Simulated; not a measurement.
# Cr4V2C4, r2SCAN: a self-consistent calculation at fixed positions

Program: an electronic-structure code (development build), plane waves with its own PAW datasets. The cell is a slab in vacuum. It was generated, and needn't be a real material.

## Input

Lengths are in Å, energies in eV and positions fractional. Keys for the starting density, mixing and convergence are left out.

```yaml
crystal:
  lattice:
    - [4.89494, 0.0, 0.0]
    - [0.863154, -2.694125, 0.0]
    - [0.0, 0.0, 23.59821118]
  atoms:
    - { symbol: Cr, position: [0.640404, 0.298756, 0.63980321] }
    - { symbol: Cr, position: [0.242695, 0.943726, 0.49179355] }
    - { symbol: Cr, position: [0.27, 0.886125, 0.3807252] }
    - { symbol: Cr, position: [0.672961, 0.258262, 0.53238954] }
    - { symbol: V, position: [0.097818, 0.555633, 0.58624413] }
    - { symbol: V, position: [0.794302, 0.627292, 0.43484212] }
    - { symbol: C, position: [0.430329, 0.876884, 0.58642986] }
    - { symbol: C, position: [0.497627, 0.282074, 0.43306392] }
    - { symbol: C, position: [0.002887, 0.49131, 0.36019679] }
    - { symbol: C, position: [0.974329, 0.586207, 0.50950212] }
kpoints:
  mp_grid: { grid: [4, 7, 1], shift: [0.5, 0.5, 0.0] }
magnetization:
  spin_polarized: false
scf:
  occupations: { method: fermi_dirac }
  lower_state_search: "off"
hamiltonian:
  pseudopotentials: { kind: paw }
  xc: r2scan
efield:
  axis: 3
  dipole_correction: true
  amplitude: 0.001
basis:
  ecutwfc: 500
```

## Result

- Free energy: -20365.4199 eV per cell, -2036.5420 eV per atom (its zero depends on the PAW datasets)
- Energy extrapolated to zero smearing: -20365.2480 eV per cell
- Valence electrons: 98
- k-points at the start of the run: 14
- Spin: not polarised

Electrons near each atom are the smooth valence density's integral over a sphere (radii in Å: Cr 1.40, V 1.40, C 1.06). The spheres may overlap, only waves up to 11 Å⁻¹ are summed, and the values aren't ionic charges.

| Atom | Electrons |
|---|---|
| Cr 1 | 13.31 |
| Cr 2 | 14.16 |
| Cr 3 | 13.89 |
| Cr 4 | 14.00 |
| V 5 | 12.72 |
| V 6 | 13.09 |
| C 7 | 3.84 |
| C 8 | 3.91 |
| C 9 | 3.70 |
| C 10 | 4.31 |

Long-wave Fourier components of the smooth valence density, as its integral over the cell times exp(-iG·r), in electrons:

| h k l | d, Å | Re | Im |
|---|---|---|---|
| 0 0 1 | 23.598 | -82.9 | 2.44 |
| 0 0 2 | 11.799 | 46.4 | -2.92 |
| 0 0 3 | 7.866 | -8.73 | 1.43 |
| 0 0 4 | 5.900 | -12.6 | 0.17 |
| 0 0 5 | 4.720 | 13.0 | 0.05 |
| 1 0 0 | 4.662 | -1.68 | -0.70 |
| 1 0 1 | 4.573 | -8.90 | -4.18 |
| 1 0 -1 | 4.573 | 10.1 | 5.78 |
| 1 0 2 | 4.335 | 13.2 | 4.73 |
| 1 0 -2 | 4.335 | -9.66 | -5.96 |
| 1 0 3 | 4.010 | -7.29 | -1.17 |
| 1 0 -3 | 4.010 | 1.03 | 0.03 |
| 0 0 6 | 3.933 | -1.04 | -2.35 |
| 1 0 4 | 3.658 | -4.83 | -2.80 |

This state isn't known to be the ground state.
